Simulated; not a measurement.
# O8Mo2Hg2, r2SCAN: a self-consistent calculation at fixed positions

Program: an electronic-structure code (development build), plane waves with its own PAW datasets. The cell is strained, with displaced atoms. It was generated, and needn't be a real material.

## Input

Lengths are in Å, energies in eV and positions fractional. Keys for the starting density, mixing and convergence are left out.

```yaml
crystal:
  lattice:
    - [0.011422, 6.083258, -0.024072]
    - [5.726219, -3.030988, 0.014194]
    - [1.98288, 0.022646, -4.805373]
  atoms:
    - { symbol: O, position: [0.168871, 0.172426, 0.974318] }
    - { symbol: O, position: [0.99205, 0.806098, 0.551077] }
    - { symbol: O, position: [0.838154, 0.792765, 0.042007] }
    - { symbol: O, position: [0.02614, 0.189507, 0.501336] }
    - { symbol: O, position: [0.500709, 0.2605, 0.515726] }
    - { symbol: O, position: [0.274307, 0.765073, 0.002064] }
    - { symbol: O, position: [0.504288, 0.744438, 0.483053] }
    - { symbol: O, position: [0.702656, 0.196088, 0.001223] }
    - { symbol: Mo, position: [0.20321, 0.974068, 0.73721] }
    - { symbol: Mo, position: [0.803458, 0.022223, 0.230739] }
    - { symbol: Hg, position: [0.478702, 0.485214, 0.007998] }
    - { symbol: Hg, position: [0.001179, 0.484562, 0.512587] }
kpoints:
  mp_grid: { grid: [4, 4, 4], shift: [0.5, 0.5, 0.0] }
magnetization:
  spin_polarized: false
scf:
  occupations: { method: fermi_dirac }
  lower_state_search: "off"
hamiltonian:
  pseudopotentials: { kind: paw }
  xc: r2scan
basis:
  ecutwfc: 500
```

## Result

- Free energy: -42134.8205 eV per cell, -3511.2350 eV per atom (its zero depends on the PAW datasets)
- Energy extrapolated to zero smearing: -42134.8205 eV per cell
- Valence electrons: 116
- k-points at the start of the run: 32
- Spin: not polarised

Electrons near each atom are the smooth valence density's integral over a sphere (radii in Å: O 0.95, Mo 1.40, Hg 1.40). The spheres may overlap, only waves up to 11 Å⁻¹ are summed, and the values aren't ionic charges.

| Atom | Electrons |
|---|---|
| O 1 | 5.67 |
| O 2 | 5.77 |
| O 3 | 5.60 |
| O 4 | 5.68 |
| O 5 | 5.62 |
| O 6 | 5.67 |
| O 7 | 5.57 |
| O 8 | 5.77 |
| Mo 9 | 13.54 |
| Mo 10 | 13.29 |
| Hg 11 | 18.44 |
| Hg 12 | 18.53 |

Long-wave Fourier components of the smooth valence density, as its integral over the cell times exp(-iG·r), in electrons:

| h k l | d, Å | Re | Im |
|---|---|---|---|
| 0 1 0 | 5.299 | -2.04 | -2.09 |
| 1 0 0 | 5.277 | 9.83 | -3.31 |
| 1 -1 0 | 5.275 | 9.22 | 1.07 |
| 0 0 1 | 4.806 | 0.51 | 1.57 |
| 0 1 1 | 4.519 | 2.05 | 0.80 |
| 1 0 1 | 3.962 | -7.08 | 2.92 |
| 1 -1 -1 | 3.928 | 3.96 | 2.41 |
| 1 -1 1 | 3.268 | 38.9 | -1.82 |
| 1 0 -1 | 3.249 | -39.9 | -2.84 |
| 1 1 1 | 3.087 | 38.3 | 5.81 |
| 1 -2 -1 | 3.070 | -42.5 | 3.71 |
| 1 1 0 | 3.056 | 11.6 | 2.67 |
| 1 -2 0 | 3.054 | 2.96 | -1.31 |
| 2 -1 0 | 3.042 | -26.4 | -1.46 |

This state isn't known to be the ground state.
